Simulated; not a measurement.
# Al8C3N4, r2SCAN: a self-consistent calculation at fixed positions

Program: an electronic-structure code (development build), plane waves with its own PAW datasets. The cell is strained, with displaced atoms. It was generated, and needn't be a real material.

## Input

Lengths are in Å, energies in eV and positions fractional. Keys for the starting density, mixing and convergence are left out.

```yaml
crystal:
  lattice:
    - [3.145706, -0.004954, 0.088962]
    - [-1.577143, 2.872213, -0.07372]
    - [0.511533, -2.106202, 18.421619]
  atoms:
    - { symbol: Al, position: [0.696049, 0.356191, 0.053047] }
    - { symbol: Al, position: [0.222334, 0.433984, 0.680212] }
    - { symbol: C, position: [0.18633, 0.365457, 0.569229] }
    - { symbol: Al, position: [0.937448, 0.897144, 0.80634] }
    - { symbol: Al, position: [0.076918, 0.13887, 0.188299] }
    - { symbol: "N", position: [0.73462, 0.479661, 0.166936] }
    - { symbol: Al, position: [0.869267, 0.676469, 0.556925] }
    - { symbol: C, position: [0.816817, 0.624792, 0.432625] }
    - { symbol: Al, position: [0.30789, 0.610132, 0.945028] }
    - { symbol: "N", position: [0.262484, 0.531972, 0.835053] }
    - { symbol: Al, position: [0.130785, 0.296551, 0.443351] }
    - { symbol: "N", position: [0.116398, 0.194608, 0.29726] }
    - { symbol: C, position: [0.977496, 0.003146, 0.996171] }
    - { symbol: "N", position: [0.881596, 0.788633, 0.703707] }
    - { symbol: Al, position: [0.779717, 0.554707, 0.324369] }
kpoints:
  mp_grid: { grid: [6, 6, 1], shift: [0.5, 0.0, 0.0] }
magnetization:
  spin_polarized: false
scf:
  occupations: { method: fermi_dirac }
  lower_state_search: "off"
hamiltonian:
  pseudopotentials: { kind: paw }
  xc: r2scan
basis:
  ecutwfc: 500
```

## Result

- Free energy: -6627.8992 eV per cell, -441.8599 eV per atom (its zero depends on the PAW datasets)
- Energy extrapolated to zero smearing: -6627.8587 eV per cell
- Valence electrons: 56
- k-points at the start of the run: 18
- Spin: not polarised

Electrons near each atom are the smooth valence density's integral over a sphere (radii in Å: Al 1.40, C 1.06, N 1.02). The spheres may overlap, only waves up to 11 Å⁻¹ are summed, and the values aren't ionic charges.

| Atom | Electrons |
|---|---|
| Al 1 | 2.58 |
| Al 2 | 3.15 |
| C 3 | 4.21 |
| Al 4 | 3.23 |
| Al 5 | 3.15 |
| N 6 | 5.08 |
| Al 7 | 3.33 |
| C 8 | 4.24 |
| Al 9 | 2.68 |
| N 10 | 5.08 |
| Al 11 | 3.32 |
| N 12 | 5.11 |
| C 13 | 4.01 |
| N 14 | 5.18 |
| Al 15 | 3.14 |

Long-wave Fourier components of the smooth valence density, as its integral over the cell times exp(-iG·r), in electrons:

| h k l | d, Å | Re | Im |
|---|---|---|---|
| 0 0 1 | 18.378 | -1.62 | 0.21 |
| 0 0 2 | 9.189 | -2.97 | 0.26 |
| 0 0 3 | 6.126 | -0.01 | 0.15 |
| 0 0 4 | 4.594 | 1.81 | 0.44 |
| 0 0 5 | 3.675 | 2.82 | 0.47 |
| 0 0 6 | 3.063 | 7.05 | 0.24 |
| 0 1 -1 | 2.868 | 8.33 | 0.28 |
| 0 1 0 | 2.848 | -6.80 | 0.06 |
| 0 1 -2 | 2.821 | 1.64 | -0.57 |
| 0 1 1 | 2.763 | -4.54 | -0.08 |
| 1 -1 1 | 2.761 | -6.32 | 0.47 |
| 1 0 0 | 2.755 | 9.43 | 0.31 |
| 1 -1 0 | 2.747 | 9.97 | 0.08 |
| 1 0 -1 | 2.729 | -5.10 | 0.15 |

This state isn't known to be the ground state.
